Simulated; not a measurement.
# SbTh, PBE: a self-consistent calculation at fixed positions

Program: an electronic-structure code (development build), plane waves with its own PAW datasets. The cell is a known structure type with other elements put in, at an estimated volume. It was generated, and needn't be a real material.

## Input

Lengths are in Å, energies in eV and positions fractional. Keys for the starting density, mixing and convergence are left out.

```yaml
crystal:
  lattice:
    - [0.0, 3.129667, 3.129667]
    - [3.129667, 0.0, 3.129667]
    - [3.129667, 3.129667, 0.0]
  atoms:
    - { symbol: Sb, position: [0.5, 0.5, 0.5] }
    - { symbol: Th, position: [0.0, 0.0, 0.0] }
kpoints:
  mp_grid: { grid: [5, 5, 5], shift: [0.0, 0.0, 0.0] }
magnetization:
  spin_polarized: false
scf:
  occupations: { method: fermi_dirac, width: 0.1383 }
  lower_state_search: "off"
hamiltonian:
  pseudopotentials: { kind: paw }
  xc: pbe
basis:
  ecutwfc: 420
```

## Result

- Free energy: -19719.9958 eV per cell, -9859.9979 eV per atom (its zero depends on the PAW datasets)
- Energy extrapolated to zero smearing: -19719.9567 eV per cell
- Valence electrons: 27
- k-points at the start of the run: 10
- Spin: not polarised

Electrons near each atom are the smooth valence density's integral over a sphere (radii in Å: Sb 1.40, Th 1.40). The spheres may overlap, only waves up to 11 Å⁻¹ are summed, and the values aren't ionic charges.

| Atom | Electrons |
|---|---|
| Sb 1 | 13.41 |
| Th 2 | 8.55 |

Long-wave Fourier components of the smooth valence density, as its integral over the cell times exp(-iG·r), in electrons:

| h k l | d, Å | Re | Im |
|---|---|---|---|
| 0 1 0 | 3.614 | -5.03 | 0.00 |
| 1 0 0 | 3.614 | -5.03 | 0.00 |
| 0 0 1 | 3.614 | -5.03 | 0.00 |
| 1 1 1 | 3.614 | -5.03 | 0.00 |
| 0 1 1 | 3.130 | 13.3 | 0.00 |
| 1 0 1 | 3.130 | 13.3 | 0.00 |
| 1 1 0 | 3.130 | 13.3 | 0.00 |
| 0 1 -1 | 2.213 | 8.22 | 0.00 |
| 1 0 -1 | 2.213 | 8.22 | 0.00 |
| 1 -1 0 | 2.213 | 8.22 | 0.00 |
| 1 1 2 | 2.213 | 8.22 | 0.00 |
| 1 2 1 | 2.213 | 8.22 | 0.00 |
| 2 1 1 | 2.213 | 8.22 | 0.00 |
| 1 -1 1 | 1.887 | -4.60 | 0.00 |

This state isn't known to be the ground state.
